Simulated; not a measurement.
# Si2Al2Ge3, PBE: a self-consistent calculation at fixed positions

Program: an electronic-structure code (development build), plane waves with its own PAW datasets. The cell is a known structure type with other elements put in, at an estimated volume. It was generated, and needn't be a real material.

## Input

Lengths are in Å, energies in eV and positions fractional. Keys for the starting density, mixing and convergence are left out.

```yaml
crystal:
  lattice:
    - [0.0, 0.0, 4.315806]
    - [3.640483, 0.0, 0.0]
    - [1.820242, 8.493418, -2.157903]
  atoms:
    - { symbol: Si, position: [0.361, 0.639, 0.722] }
    - { symbol: Si, position: [0.639, 0.361, 0.278] }
    - { symbol: Al, position: [0.434, 0.066, 0.868] }
    - { symbol: Al, position: [0.566, 0.934, 0.132] }
    - { symbol: Ge, position: [0.0, 0.5, 0.0] }
    - { symbol: Ge, position: [0.185, 0.815, 0.37] }
    - { symbol: Ge, position: [0.815, 0.185, 0.63] }
kpoints:
  mp_grid: { grid: [4, 5, 2], shift: [0.5, 0.5, 0.5] }
magnetization:
  spin_polarized: false
scf:
  occupations: { method: fermi_dirac, width: 0.0731 }
  lower_state_search: "off"
hamiltonian:
  pseudopotentials: { kind: paw }
  xc: pbe
basis:
  ecutwfc: 420
```

## Result

- Free energy: -15226.7960 eV per cell, -2175.2566 eV per atom (its zero depends on the PAW datasets)
- Energy extrapolated to zero smearing: -15226.7597 eV per cell
- Valence electrons: 56
- k-points at the start of the run: 20
- Spin: not polarised

Electrons near each atom are the smooth valence density's integral over a sphere (radii in Å: Si 1.40, Al 1.40, Ge 1.40). The spheres may overlap, only waves up to 11 Å⁻¹ are summed, and the values aren't ionic charges.

| Atom | Electrons |
|---|---|
| Si 1 | 3.45 |
| Si 2 | 3.45 |
| Al 3 | 2.67 |
| Al 4 | 2.67 |
| Ge 5 | 12.61 |
| Ge 6 | 12.58 |
| Ge 7 | 12.58 |

Long-wave Fourier components of the smooth valence density, as its integral over the cell times exp(-iG·r), in electrons:

| h k l | d, Å | Re | Im |
|---|---|---|---|
| 0 0 1 | 8.493 | -2.72 | 0.00 |
| 0 0 2 | 4.247 | 5.62 | 0.00 |
| 1 0 0 | 4.183 | 15.0 | 0.00 |
| 1 0 -1 | 4.183 | 15.0 | 0.00 |
| 0 1 0 | 3.560 | -2.54 | 0.00 |
| 0 1 1 | 3.560 | -2.54 | 0.00 |
| 1 0 1 | 3.432 | -7.03 | 0.00 |
| 1 0 -2 | 3.432 | -7.03 | 0.00 |
| 0 1 2 | 3.062 | -25.7 | 0.00 |
| 0 1 -1 | 3.062 | -25.7 | 0.00 |
| 0 0 3 | 2.831 | 23.8 | 0.00 |
| 1 1 0 | 2.783 | 10.1 | 0.00 |
| 1 -1 -1 | 2.783 | 10.1 | 0.00 |
| 1 0 2 | 2.670 | 25.8 | 0.00 |

This state isn't known to be the ground state.
